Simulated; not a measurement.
# PrCo2As2, PBE: a self-consistent calculation at fixed positions

Program: an electronic-structure code (development build), plane waves with its own PAW datasets. The cell is a known structure type with other elements put in, then strained and with its atoms displaced. It was generated, and needn't be a real material.

## Input

Lengths are in Å, energies in eV and positions fractional. Keys for the starting density, mixing and convergence are left out.

```yaml
crystal:
  lattice:
    - [-0.013102, 3.941202, 0.033413]
    - [4.053782, -0.013102, -0.061004]
    - [2.109711, 1.9151, -5.908501]
  atoms:
    - { symbol: Pr, position: [0.970848, 0.000387, 0.015547] }
    - { symbol: Co, position: [0.779555, 0.200017, 0.520731] }
    - { symbol: Co, position: [0.242156, 0.745946, 0.507204] }
    - { symbol: As, position: [0.375422, 0.35334, 0.294725] }
    - { symbol: As, position: [0.598417, 0.655441, 0.735363] }
kpoints:
  mp_grid: { grid: [5, 5, 3], shift: [0.5, 0.0, 0.0] }
magnetization:
  spin_polarized: false
scf:
  occupations: { method: fermi_dirac }
  lower_state_search: "off"
hamiltonian:
  pseudopotentials: { kind: paw }
  xc: pbe
basis:
  ecutwfc: 420
```

## Result

- Free energy: -26901.4932 eV per cell, -5380.2986 eV per atom (its zero depends on the PAW datasets)
- Energy extrapolated to zero smearing: -26901.1934 eV per cell
- Valence electrons: 77
- k-points at the start of the run: 38
- Spin: not polarised

Electrons near each atom are the smooth valence density's integral over a sphere (radii in Å: Pr 1.40, Co 1.39, As 1.40). The spheres may overlap, only waves up to 11 Å⁻¹ are summed, and the values aren't ionic charges.

| Atom | Electrons |
|---|---|
| Pr 1 | 10.36 |
| Co 2 | 16.91 |
| Co 3 | 16.83 |
| As 4 | 14.28 |
| As 5 | 14.39 |

Long-wave Fourier components of the smooth valence density, as the integral over the cell of the density times exp(-iG·r), in electrons:

| h k l | d, Å | Re | Im |
|---|---|---|---|
| 0 0 1 | 5.892 | -25.9 | 2.22 |
| 0 1 1 | 3.868 | -11.3 | 0.95 |
| 0 1 0 | 3.797 | -2.00 | 1.03 |
| 1 0 0 | 3.756 | -6.98 | -0.30 |
| 1 0 1 | 3.719 | -8.36 | 1.47 |
| 0 0 2 | 2.946 | 11.6 | -1.92 |
| 0 1 2 | 2.864 | 22.5 | -4.54 |
| 1 -1 0 | 2.834 | 0.68 | 8.63 |
| 1 1 1 | 2.817 | -0.24 | -0.69 |
| 1 0 -1 | 2.805 | 17.6 | 3.98 |
| 0 1 -1 | 2.779 | 17.8 | 0.46 |
| 1 0 2 | 2.759 | 27.5 | -3.13 |
| 1 -1 -1 | 2.587 | 27.7 | -1.97 |
| 1 1 2 | 2.550 | 22.0 | -1.07 |

This state isn't known to be the ground state. Spin polarisation was switched off, and a magnetic state may lie much lower.
